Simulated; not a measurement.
# YCl6LiCs2, r2SCAN: a self-consistent calculation at fixed positions

Program: an electronic-structure code (development build), plane waves with its own PAW datasets. The cell matches entry 4344486 of the Crystallography Open Database, at 1.023 times its volume per atom.

## Input

Lengths are in Å, energies in eV and positions fractional. Keys for the starting density, mixing and convergence are left out.

```yaml
crystal:
  lattice:
    - [0.0, 5.282181, 5.282181]
    - [5.282181, 0.0, 5.282181]
    - [5.282181, 5.282181, 0.0]
  atoms:
    - { symbol: "Y", position: [0.0, 0.0, 0.0] }
    - { symbol: Cl, position: [0.74954, 0.25046, 0.25046] }
    - { symbol: Cl, position: [0.25046, 0.74954, 0.25046] }
    - { symbol: Cl, position: [0.25046, 0.74954, 0.74954] }
    - { symbol: Cl, position: [0.74954, 0.25046, 0.74954] }
    - { symbol: Cl, position: [0.25046, 0.25046, 0.74954] }
    - { symbol: Cl, position: [0.74954, 0.74954, 0.25046] }
    - { symbol: Li, position: [0.5, 0.5, 0.5] }
    - { symbol: Cs, position: [0.25, 0.25, 0.25] }
    - { symbol: Cs, position: [0.75, 0.75, 0.75] }
kpoints:
  mp_grid: { grid: [3, 3, 3], shift: [0.0, 0.0, 0.0] }
magnetization:
  spin_polarized: false
scf:
  occupations: { method: fermi_dirac }
  lower_state_search: "off"
hamiltonian:
  pseudopotentials: { kind: paw }
  xc: r2scan
basis:
  ecutwfc: 500
```

## Result

- Free energy: -21962.4565 eV per cell, -2196.2457 eV per atom (its zero depends on the PAW datasets)
- Energy extrapolated to zero smearing: -21962.4565 eV per cell
- Valence electrons: 74
- k-points at the start of the run: 4
- Spin: not polarised

Electrons near each atom are the smooth valence density's integral over a sphere (radii in Å: Y 1.40, Cl 1.28, Li 1.40, Cs 1.40). The spheres may overlap, only waves up to 11 Å⁻¹ are summed, and the values aren't ionic charges.

| Atom | Electrons |
|---|---|
| Y 1 | 8.76 |
| Cl 2 | 6.26 |
| Cl 3 | 6.26 |
| Cl 4 | 6.26 |
| Cl 5 | 6.26 |
| Cl 6 | 6.26 |
| Cl 7 | 6.26 |
| Li 8 | 2.47 |
| Cs 9 | 6.67 |
| Cs 10 | 6.67 |

Long-wave Fourier components of the smooth valence density, as its integral over the cell times exp(-iG·r), in electrons:

| h k l | d, Å | Re | Im |
|---|---|---|---|
| 0 0 1 | 6.099 | 6.10 | 0.00 |
| 0 1 0 | 6.099 | 6.10 | 0.00 |
| 1 0 0 | 6.099 | 6.10 | 0.00 |
| 1 1 1 | 6.099 | 6.10 | 0.00 |
| 0 1 1 | 5.282 | 9.70 | 0.00 |
| 1 0 1 | 5.282 | 9.70 | 0.00 |
| 1 1 0 | 5.282 | 9.70 | 0.00 |
| 1 2 1 | 3.735 | 7.73 | 0.00 |
| 2 1 1 | 3.735 | 7.73 | 0.00 |
| 0 1 -1 | 3.735 | 7.73 | 0.00 |
| 1 0 -1 | 3.735 | 7.73 | 0.00 |
| 1 1 2 | 3.735 | 7.73 | 0.00 |
| 1 -1 0 | 3.735 | 7.73 | 0.00 |
| 0 1 2 | 3.185 | 3.70 | 0.00 |

This state isn't known to be the ground state.
